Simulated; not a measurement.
# SrGaHSi, PBE0: a self-consistent calculation at fixed positions

Program: an electronic-structure code (development build), plane waves with its own PAW datasets. The cell matches entry 4124020 of the Crystallography Open Database, at 0.995 times its volume per atom.

## Input

Lengths are in Å, energies in eV and positions fractional. Keys for the starting density, mixing and convergence are left out.

```yaml
crystal:
  lattice:
    - [2.090289, 3.620485, 0.0]
    - [-2.090289, 3.620485, 0.0]
    - [0.0, 0.0, 4.993514]
  atoms:
    - { symbol: Sr, position: [0.0, 0.0, 0.0] }
    - { symbol: Ga, position: [0.6667, 0.6666, 0.5494] }
    - { symbol: H, position: [0.6667, 0.6666, 0.9031] }
    - { symbol: Si, position: [0.3333, 0.3334, 0.4444] }
kpoints:
  mp_grid: { grid: [3, 3, 2], shift: [0, 0, 0] }
magnetization:
  spin_polarized: false
scf:
  occupations: { method: fermi_dirac }
hamiltonian:
  pseudopotentials: { kind: paw }
  xc: pbe0
basis:
  ecutwfc: 420
```

## Result

The hybrid ran on the mesh above. Its free energy and density were then corrected to a 5×5×4 mesh, by adding the change that a PBE run showed between the two meshes.

- Free energy: -7984.2607 eV per cell, -1996.0652 eV per atom (its zero depends on the PAW datasets)
- Valence electrons: 28
- k-points at the start of the run: 8
- Spin: not polarised

Electrons near each atom are the smooth valence density's integral over a sphere (radii in Å: Sr 1.40, Ga 1.40, H 0.66, Si 1.40). The spheres may overlap, only waves up to 11 Å⁻¹ are summed, and the values aren't ionic charges.

| Atom | Electrons |
|---|---|
| Sr 1 | 8.01 |
| Ga 2 | 12.25 |
| H 3 | 0.69 |
| Si 4 | 3.36 |

Long-wave Fourier components of the smooth valence density, as its integral over the cell times exp(-iG·r), in electrons:

| h k l | d, Å | Re | Im |
|---|---|---|---|
| 0 0 1 | 4.994 | -5.18 | 3.01 |
| 0 1 0 | 3.620 | -0.71 | 7.79 |
| 1 0 0 | 3.620 | -0.70 | 7.80 |
| 1 1 0 | 3.620 | -0.70 | -7.80 |
| 0 1 1 | 2.931 | 5.87 | -7.45 |
| 0 1 -1 | 2.931 | 12.0 | -4.68 |
| 1 0 1 | 2.931 | 5.86 | -7.45 |
| 1 0 -1 | 2.931 | 12.0 | -4.69 |
| 1 1 1 | 2.931 | 12.0 | 4.69 |
| 1 1 -1 | 2.931 | 5.86 | 7.45 |
| 0 0 2 | 2.497 | 10.8 | -3.86 |
| 1 2 0 | 2.090 | 10.3 | 0.00 |
| 1 -1 0 | 2.090 | 10.3 | 0.00 |
| 2 1 0 | 2.090 | 10.3 | 0.00 |

This state isn't known to be the ground state.
